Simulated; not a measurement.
# Cs2NaVCl6, r2SCAN: a self-consistent calculation at fixed positions

Program: an electronic-structure code (development build), plane waves with its own PAW datasets. The cell is strained, with displaced atoms. It was generated, and needn't be a real material.

## Input

Lengths are in Å, energies in eV and positions fractional. Keys for the starting density, mixing and convergence are left out.

```yaml
crystal:
  lattice:
    - [0.023045, 5.239142, 5.21917]
    - [5.217463, 0.011212, 5.231003]
    - [5.194508, 5.22802, 0.034167]
  atoms:
    - { symbol: Cs, position: [0.240053, 0.245844, 0.26414] }
    - { symbol: Cs, position: [0.738737, 0.784334, 0.73611] }
    - { symbol: Na, position: [0.504869, 0.514097, 0.468831] }
    - { symbol: V, position: [0.013966, 0.016249, 0.020843] }
    - { symbol: Cl, position: [0.214363, 0.760288, 0.771257] }
    - { symbol: Cl, position: [0.773532, 0.222181, 0.768705] }
    - { symbol: Cl, position: [0.73968, 0.218809, 0.25035] }
    - { symbol: Cl, position: [0.239414, 0.814457, 0.213078] }
    - { symbol: Cl, position: [0.763899, 0.79909, 0.193382] }
    - { symbol: Cl, position: [0.246979, 0.251121, 0.741853] }
kpoints:
  mp_grid: { grid: [3, 3, 3], shift: [0.5, 0.0, 0.5] }
magnetization:
  spin_polarized: false
scf:
  occupations: { method: cold, width: 0.0885 }
  lower_state_search: "off"
hamiltonian:
  pseudopotentials: { kind: paw }
  xc: r2scan
basis:
  ecutwfc: 500
```

## Result

- Free energy: -22296.7186 eV per cell, -2229.6719 eV per atom (its zero depends on the PAW datasets)
- Energy extrapolated to zero smearing: -22296.7052 eV per cell
- Valence electrons: 82
- k-points at the start of the run: 14
- Spin: not polarised

Electrons near each atom are the smooth valence density's integral over a sphere (radii in Å: Cs 1.40, Na 1.40, V 1.40, Cl 1.28). The spheres may overlap, only waves up to 11 Å⁻¹ are summed, and the values aren't ionic charges.

| Atom | Electrons |
|---|---|
| Cs 1 | 6.68 |
| Cs 2 | 6.68 |
| Na 3 | 8.24 |
| V 4 | 12.04 |
| Cl 5 | 6.22 |
| Cl 6 | 6.23 |
| Cl 7 | 6.29 |
| Cl 8 | 6.31 |
| Cl 9 | 6.24 |
| Cl 10 | 6.24 |

Long-wave Fourier components of the smooth valence density, as the integral over the cell of the density times exp(-iG·r), in electrons:

| h k l | d, Å | Re | Im |
|---|---|---|---|
| 1 1 1 | 6.043 | 4.18 | -3.67 |
| 0 1 0 | 6.025 | 11.4 | -1.16 |
| 1 0 0 | 6.007 | 5.95 | -0.61 |
| 0 0 1 | 5.990 | 6.71 | -2.37 |
| 1 0 1 | 5.228 | 17.8 | 0.73 |
| 1 1 0 | 5.208 | 17.5 | 0.14 |
| 0 1 1 | 5.194 | 17.7 | -0.64 |
| 2 1 1 | 3.697 | 14.9 | 0.90 |
| 1 2 1 | 3.694 | 14.9 | -7.29 |
| 1 -1 0 | 3.685 | 16.4 | 1.68 |
| 1 1 2 | 3.685 | 14.6 | -0.83 |
| 0 1 -1 | 3.682 | 17.2 | 3.11 |
| 1 0 -1 | 3.662 | 16.1 | -1.28 |
| 2 1 2 | 3.156 | -1.36 | -5.81 |

This state isn't known to be the ground state.
